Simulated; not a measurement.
# Mo4Se4Te4Au, a composed functional: a self-consistent calculation at fixed positions

Program: an electronic-structure code (development build), plane waves with its own PAW datasets. The cell is a known structure type with other elements put in, then strained and with its atoms displaced. It was generated, and needn't be a real material.

## Input

Lengths are in Å, energies in eV and positions fractional. Keys for the starting density, mixing and convergence are left out.

```yaml
crystal:
  lattice:
    - [-0.001951, 5.386951, 5.449308]
    - [5.380591, 0.059147, 5.38821]
    - [5.434205, 5.379467, 0.005533]
  atoms:
    - { symbol: Mo, position: [0.389859, 0.40729, 0.400836] }
    - { symbol: Mo, position: [0.797352, 0.38391, 0.410295] }
    - { symbol: Mo, position: [0.400189, 0.397792, 0.791216] }
    - { symbol: Mo, position: [0.403456, 0.801449, 0.397727] }
    - { symbol: Se, position: [0.616632, 0.651721, 0.628206] }
    - { symbol: Se, position: [0.08891, 0.641504, 0.617357] }
    - { symbol: Se, position: [0.628641, 0.637683, 0.107261] }
    - { symbol: Se, position: [0.651286, 0.093544, 0.627374] }
    - { symbol: Te, position: [0.137186, 0.139863, 0.132053] }
    - { symbol: Te, position: [0.575882, 0.131936, 0.13483] }
    - { symbol: Te, position: [0.12592, 0.13739, 0.590907] }
    - { symbol: Te, position: [0.163697, 0.590091, 0.107983] }
    - { symbol: Au, position: [0.01303, 0.010378, 0.986875] }
kpoints:
  mp_grid: { grid: [3, 3, 3], shift: [0.5, 0.0, 0.0] }
magnetization:
  spin_polarized: false
scf:
  occupations: { method: fermi_dirac }
  lower_state_search: "off"
hamiltonian:
  pseudopotentials: { kind: paw }
  xc:
    exchange: { pbe: { weight: 1.0, kappa: 0.912, mu: 0.2263 } }
    correlation: lyp
basis:
  ecutwfc: 420
```

## Result

- Free energy: -82824.2706 eV per cell, -6371.0977 eV per atom (its zero depends on the PAW datasets)
- Energy extrapolated to zero smearing: -82824.1127 eV per cell
- Valence electrons: 203
- k-points at the start of the run: 14
- Spin: not polarised

Electrons near each atom are the smooth valence density's integral over a sphere (radii in Å: Mo 1.40, Se 1.40, Te 1.40, Au 1.40). The spheres may overlap, only waves up to 11 Å⁻¹ are summed, and the values aren't ionic charges.

| Atom | Electrons |
|---|---|
| Mo 1 | 12.58 |
| Mo 2 | 12.62 |
| Mo 3 | 12.62 |
| Mo 4 | 12.68 |
| Se 5 | 15.10 |
| Se 6 | 15.07 |
| Se 7 | 15.11 |
| Se 8 | 15.13 |
| Te 9 | 14.28 |
| Te 10 | 14.20 |
| Te 11 | 14.29 |
| Te 12 | 14.21 |
| Au 13 | 18.15 |

Long-wave Fourier components of the smooth valence density, as its integral over the cell times exp(-iG·r), in electrons:

| h k l | d, Å | Re | Im |
|---|---|---|---|
| 1 0 0 | 6.253 | -11.8 | -13.1 |
| 1 1 1 | 6.251 | -12.8 | 9.49 |
| 0 0 1 | 6.242 | -11.5 | -7.88 |
| 0 1 0 | 6.160 | -7.28 | -9.38 |
| 1 1 0 | 5.415 | 19.0 | -2.05 |
| 0 1 1 | 5.408 | 15.6 | -0.13 |
| 1 0 1 | 5.353 | 13.3 | -0.57 |
| 1 0 -1 | 3.847 | 18.7 | -9.49 |
| 2 1 1 | 3.831 | 19.9 | -11.3 |
| 1 1 2 | 3.823 | 18.9 | 5.08 |
| 1 2 1 | 3.807 | 18.9 | 4.32 |
| 1 -1 0 | 3.786 | 19.9 | 7.30 |
| 0 1 -1 | 3.784 | 18.0 | -2.68 |
| 2 1 0 | 3.279 | 23.6 | -10.6 |

This state isn't known to be the ground state.
